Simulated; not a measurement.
# NiCa2N2, a composed functional: a self-consistent calculation at fixed positions

Program: an electronic-structure code (development build), plane waves with its own PAW datasets. The cell is strained, with displaced atoms. It was generated, and needn't be a real material.

## Input

Lengths are in Å, energies in eV and positions fractional. Keys for the starting density, mixing and convergence are left out.

```yaml
crystal:
  lattice:
    - [0.047169, 3.681817, -0.062278]
    - [3.558448, 0.047169, 0.020465]
    - [1.767877, 1.970796, -6.097802]
  atoms:
    - { symbol: Ni, position: [0.967834, 0.96602, 0.006319], spin: 2.0 }
    - { symbol: Ca, position: [0.351445, 0.333364, 0.336116] }
    - { symbol: Ca, position: [0.652186, 0.665565, 0.703377] }
    - { symbol: "N", position: [0.149661, 0.146591, 0.735745] }
    - { symbol: "N", position: [0.828512, 0.835283, 0.287248] }
kpoints:
  mp_grid: { grid: [3, 3, 2], shift: [0, 0, 0] }
magnetization:
  spin_polarized: true
scf:
  occupations: { method: fermi_dirac, width: 0.0339 }
hamiltonian:
  pseudopotentials: { kind: paw }
  xc: { preset: r2scan0, exx: 0.222 }
basis:
  ecutwfc: 500
```

## Result

The hybrid ran on the mesh above. Its free energy and density were then corrected to a 5×5×3 mesh, by adding the change that an r2SCAN run showed between the two meshes.

- Free energy: -10258.8051 eV per cell, -2051.7610 eV per atom (its zero depends on the PAW datasets)
- Valence electrons: 48
- k-points at the start of the run: 10
- Spin: collinear
- Total spin moment of the cell: about 2.0 μB

Electrons near each atom are the smooth valence density's integral over a sphere (radii in Å: Ni 1.38, Ca 1.40, N 1.02). The spheres may overlap, only waves up to 11 Å⁻¹ are summed, and the values aren't ionic charges. The spin moments are the program's own, from other spheres that don't overlap.

| Atom | Electrons | Spin moment, μB |
|---|---|---|
| Ni 1 | 18.80 | 1.28 |
| Ca 2 | 8.54 | 0.02 |
| Ca 3 | 8.50 | 0.01 |
| N 4 | 5.03 | 0.21 |
| N 5 | 4.96 | 0.23 |

Long-wave Fourier components of the smooth valence density, as its integral over the cell times exp(-iG·r), in electrons:

| h k l | d, Å | Re | Im |
|---|---|---|---|
| 0 0 1 | 6.074 | 8.37 | 0.27 |
| 1 0 1 | 3.556 | 14.0 | 3.22 |
| 1 0 0 | 3.488 | 10.9 | 3.27 |
| 0 1 0 | 3.425 | 12.1 | 3.27 |
| 0 1 1 | 3.403 | 12.5 | 3.28 |
| 0 0 2 | 3.037 | -0.67 | 1.80 |
| 1 0 2 | 2.771 | 17.9 | -0.69 |
| 0 1 -1 | 2.689 | 16.7 | 3.75 |
| 1 0 -1 | 2.677 | 16.5 | 3.36 |
| 0 1 2 | 2.656 | 17.2 | -0.25 |
| 1 1 1 | 2.592 | 27.2 | 3.59 |
| 1 -1 0 | 2.524 | 27.6 | -0.21 |
| 1 1 2 | 2.397 | 8.01 | 4.84 |
| 1 1 0 | 2.371 | 4.81 | 4.47 |

This state isn't known to be the ground state.
